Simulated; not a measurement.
# Sr8Tl16, r2SCAN: a self-consistent calculation at fixed positions

Program: an electronic-structure code (development build), plane waves with its own PAW datasets. The cell is disordered. It was generated, and needn't be a real material.

## Input

Lengths are in Å, energies in eV and positions fractional. Keys for the starting density, mixing and convergence are left out.

```yaml
crystal:
  lattice:
    - [9.937353, -0.836896, 0.474586]
    - [-2.250256, 9.4516, -1.46397]
    - [0.787131, 0.462606, 9.324809]
  atoms:
    - { symbol: Sr, position: [0.091597, 0.814585, 0.059127] }
    - { symbol: Sr, position: [0.040303, 0.720509, 0.673925] }
    - { symbol: Sr, position: [0.84996, 0.240257, 0.721789] }
    - { symbol: Sr, position: [0.754896, 0.540294, 0.951909] }
    - { symbol: Sr, position: [0.222904, 0.235282, 0.111694] }
    - { symbol: Sr, position: [0.189019, 0.486862, 0.855698] }
    - { symbol: Sr, position: [0.089269, 0.002324, 0.424278] }
    - { symbol: Sr, position: [0.856234, 0.2668, 0.123492] }
    - { symbol: Tl, position: [0.552061, 0.382818, 0.24761] }
    - { symbol: Tl, position: [0.356833, 0.659172, 0.554077] }
    - { symbol: Tl, position: [0.154862, 0.644089, 0.32403] }
    - { symbol: Tl, position: [0.688216, 0.879045, 0.701663] }
    - { symbol: Tl, position: [0.096559, 0.085076, 0.788361] }
    - { symbol: Tl, position: [0.577541, 0.548659, 0.668624] }
    - { symbol: Tl, position: [0.421769, 0.047107, 0.22298] }
    - { symbol: Tl, position: [0.333241, 0.28025, 0.590413] }
    - { symbol: Tl, position: [0.385848, 0.887523, 0.817095] }
    - { symbol: Tl, position: [0.107803, 0.355667, 0.448003] }
    - { symbol: Tl, position: [0.463929, 0.653449, 0.063582] }
    - { symbol: Tl, position: [0.763609, 0.983735, 0.33159] }
    - { symbol: Tl, position: [0.801637, 0.907975, 0.000807] }
    - { symbol: Tl, position: [0.589212, 0.171494, 0.49149] }
    - { symbol: Tl, position: [0.78288, 0.677114, 0.301358] }
    - { symbol: Tl, position: [0.839466, 0.448837, 0.459256] }
kpoints:
  mp_grid: { grid: [2, 2, 2], shift: [0.0, 0.5, 0.0] }
magnetization:
  spin_polarized: false
scf:
  occupations: { method: fermi_dirac }
  lower_state_search: "off"
hamiltonian:
  pseudopotentials: { kind: paw }
  xc: r2scan
basis:
  ecutwfc: 500
```

## Result

- Free energy: -211779.6303 eV per cell, -8824.1513 eV per atom (its zero depends on the PAW datasets)
- Energy extrapolated to zero smearing: -211779.3822 eV per cell
- Valence electrons: 288
- k-points at the start of the run: 4
- Spin: not polarised

Electrons near each atom are the smooth valence density's integral over a sphere (radii in Å: Sr 1.40, Tl 1.40). The spheres may overlap, only waves up to 11 Å⁻¹ are summed, and the values aren't ionic charges.

| Atom | Electrons |
|---|---|
| Sr 1 | 8.03 |
| Sr 2 | 8.03 |
| Sr 3 | 8.01 |
| Sr 4 | 8.03 |
| Sr 5 | 8.00 |
| Sr 6 | 8.01 |
| Sr 7 | 8.02 |
| Sr 8 | 8.00 |
| Tl 9 | 11.29 |
| Tl 10 | 11.29 |
| Tl 11 | 11.30 |
| Tl 12 | 11.26 |
| Tl 13 | 11.33 |
| Tl 14 | 11.29 |
| Tl 15 | 11.25 |
| Tl 16 | 11.31 |
| Tl 17 | 11.24 |
| Tl 18 | 11.36 |
| Tl 19 | 11.21 |
| Tl 20 | 11.29 |
| Tl 21 | 11.30 |
| Tl 22 | 11.30 |
| Tl 23 | 11.29 |
| Tl 24 | 11.35 |

Long-wave Fourier components of the smooth valence density, as its integral over the cell times exp(-iG·r), in electrons:

| h k l | d, Å | Re | Im |
|---|---|---|---|
| 1 0 0 | 9.431 | -2.21 | 6.13 |
| 0 1 0 | 9.289 | -6.42 | 6.09 |
| 0 0 1 | 9.260 | -26.2 | -6.67 |
| 1 -1 0 | 7.939 | 10.9 | 8.11 |
| 1 0 1 | 6.943 | 13.0 | 1.06 |
| 0 1 -1 | 6.856 | 25.2 | 16.5 |
| 1 -1 1 | 6.538 | -7.55 | 11.7 |
| 1 0 -1 | 6.316 | -9.14 | 2.03 |
| 0 1 1 | 6.296 | 7.15 | 24.5 |
| 1 1 0 | 5.793 | 0.23 | -0.47 |
| 1 -1 -1 | 5.620 | 32.4 | -4.74 |
| 1 1 1 | 4.922 | 24.3 | -8.58 |
| 1 1 -1 | 4.900 | -12.8 | -21.6 |
| 2 -1 0 | 4.843 | 0.63 | 8.99 |

This state isn't known to be the ground state.
